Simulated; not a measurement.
# Li4Fe2Si2O8, r2SCAN: a self-consistent calculation at fixed positions

Program: an electronic-structure code (development build), plane waves with its own PAW datasets. The cell is a known structure type with other elements put in, at an estimated volume. It was generated, and needn't be a real material.

## Input

Lengths are in Å, energies in eV and positions fractional. Keys for the starting density, mixing and convergence are left out.

```yaml
crystal:
  lattice:
    - [4.73791869, 0.0, 0.0]
    - [0.0, 5.01126046, 0.0]
    - [-0.03574694, 0.0, 6.20576253]
  atoms:
    - { symbol: Li, position: [0.0, 0.162, 0.56] }
    - { symbol: Li, position: [0.5, 0.838, 0.06] }
    - { symbol: Li, position: [0.5, 0.325, 0.735] }
    - { symbol: Li, position: [0.0, 0.675, 0.235] }
    - { symbol: Fe, position: [0.52, 0.33, 0.245] }
    - { symbol: Fe, position: [0.02, 0.67, 0.745] }
    - { symbol: Si, position: [0.0, 0.17, 0.0] }
    - { symbol: Si, position: [0.5, 0.83, 0.5] }
    - { symbol: O, position: [0.355, 0.16, 0.05] }
    - { symbol: O, position: [0.855, 0.84, 0.55] }
    - { symbol: O, position: [0.42, 0.15, 0.455] }
    - { symbol: O, position: [0.92, 0.85, 0.955] }
    - { symbol: O, position: [0.42, 0.65, 0.235] }
    - { symbol: O, position: [0.92, 0.35, 0.735] }
    - { symbol: O, position: [0.845, 0.345, 0.205] }
    - { symbol: O, position: [0.345, 0.655, 0.705] }
kpoints:
  mp_grid: { grid: [4, 4, 3], shift: [0.0, 0.5, 0.5] }
magnetization:
  spin_polarized: false
scf:
  occupations: { method: methfessel_paxton, width: 0.1429 }
  lower_state_search: "off"
hamiltonian:
  pseudopotentials: { kind: paw }
  xc: r2scan
basis:
  ecutwfc: 500
```

## Result

- Free energy: -15617.9660 eV per cell, -976.1229 eV per atom (its zero depends on the PAW datasets)
- Energy extrapolated to zero smearing: -15617.9668 eV per cell
- Valence electrons: 100
- k-points at the start of the run: 14
- Spin: not polarised

Electrons near each atom are the smooth valence density's integral over a sphere (radii in Å: Li 1.40, Fe 1.40, Si 1.40, O 0.95). The spheres may overlap, only waves up to 11 Å⁻¹ are summed, and the values aren't ionic charges.

| Atom | Electrons |
|---|---|
| Li 1 | 5.49 |
| Li 2 | 5.49 |
| Li 3 | 3.71 |
| Li 4 | 3.71 |
| Fe 5 | 19.52 |
| Fe 6 | 19.52 |
| Si 7 | 5.68 |
| Si 8 | 5.68 |
| O 9 | 5.97 |
| O 10 | 5.97 |
| O 11 | 5.99 |
| O 12 | 5.99 |
| O 13 | 5.95 |
| O 14 | 5.95 |
| O 15 | 6.07 |
| O 16 | 6.07 |

Long-wave Fourier components of the smooth valence density, as its integral over the cell times exp(-iG·r), in electrons:

| h k l | d, Å | Re | Im |
|---|---|---|---|
| 0 1 0 | 5.011 | -11.1 | 0.00 |
| 0 1 1 | 3.899 | -22.1 | -1.67 |
| 0 1 -1 | 3.899 | 22.1 | -1.67 |
| 1 0 -1 | 3.776 | -0.36 | -31.3 |
| 1 0 1 | 3.755 | 4.55 | 29.3 |
| 1 1 0 | 3.443 | 2.94 | 19.6 |
| 1 -1 0 | 3.443 | -2.94 | -19.6 |
| 0 0 2 | 3.103 | -23.6 | -12.2 |
| 1 1 -1 | 3.016 | 5.29 | 5.97 |
| 1 -1 -1 | 3.016 | 5.29 | 5.97 |
| 1 1 1 | 3.005 | -4.30 | -10.3 |
| 1 -1 1 | 3.005 | -4.30 | -10.3 |
| 0 1 2 | 2.638 | 30.1 | 3.11 |
| 0 1 -2 | 2.638 | 30.1 | -3.11 |

This state isn't known to be the ground state.
